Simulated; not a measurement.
# Lu2I2O2, PBE: a self-consistent calculation at fixed positions

Program: an electronic-structure code (development build), plane waves with its own PAW datasets. The cell is strained, with displaced atoms. It was generated, and needn't be a real material.

## Input

Lengths are in Å, energies in eV and positions fractional. Keys for the starting density, mixing and convergence are left out.

```yaml
crystal:
  lattice:
    - [3.78716, -0.015875, -0.00548]
    - [-0.015875, 3.885394, 0.017067]
    - [-0.013051, 0.040646, 9.026146]
  atoms:
    - { symbol: Lu, position: [0.759748, 0.755306, 0.383395] }
    - { symbol: Lu, position: [0.248916, 0.238944, 0.617776] }
    - { symbol: I, position: [0.241404, 0.253014, 0.177644] }
    - { symbol: I, position: [0.746306, 0.742461, 0.819043] }
    - { symbol: O, position: [0.74019, 0.26501, 0.495983] }
    - { symbol: O, position: [0.245881, 0.771028, 0.49986] }
kpoints:
  mp_grid: { grid: [5, 5, 2], shift: [0.0, 0.0, 0.0] }
magnetization:
  spin_polarized: false
scf:
  occupations: { method: fermi_dirac }
  lower_state_search: "off"
hamiltonian:
  pseudopotentials: { kind: paw }
  xc: pbe
basis:
  ecutwfc: 420
```

## Result

- Free energy: -45636.0619 eV per cell, -7606.0103 eV per atom (its zero depends on the PAW datasets)
- Energy extrapolated to zero smearing: -45636.0619 eV per cell
- Valence electrons: 96
- k-points at the start of the run: 26
- Spin: not polarised

Electrons near each atom are the smooth valence density's integral over a sphere (radii in Å: Lu 1.40, I 1.40, O 0.95). The spheres may overlap, only waves up to 11 Å⁻¹ are summed, and the values aren't ionic charges.

| Atom | Electrons |
|---|---|
| Lu 1 | 23.10 |
| Lu 2 | 23.06 |
| I 3 | 15.17 |
| I 4 | 15.17 |
| O 5 | 5.80 |
| O 6 | 5.81 |

Long-wave Fourier components of the smooth valence density, as its integral over the cell times exp(-iG·r), in electrons:

| h k l | d, Å | Re | Im |
|---|---|---|---|
| 0 0 1 | 9.026 | -33.1 | 0.10 |
| 0 0 2 | 4.513 | -1.82 | -0.11 |
| 0 1 0 | 3.885 | 1.39 | 0.00 |
| 1 0 0 | 3.787 | 1.51 | -0.03 |
| 0 1 1 | 3.580 | 2.08 | -0.16 |
| 0 1 -1 | 3.557 | -5.99 | -0.49 |
| 1 0 -1 | 3.496 | -4.98 | 1.20 |
| 1 0 1 | 3.489 | 3.77 | -1.74 |
| 0 0 3 | 3.009 | -8.20 | -1.21 |
| 0 1 2 | 2.957 | -48.4 | -0.91 |
| 0 1 -2 | 2.932 | 49.7 | 0.75 |
| 1 0 -2 | 2.905 | 48.8 | -0.40 |
| 1 0 2 | 2.897 | -49.2 | 0.21 |
| 1 -1 0 | 2.723 | 42.4 | -2.35 |

This state isn't known to be the ground state.
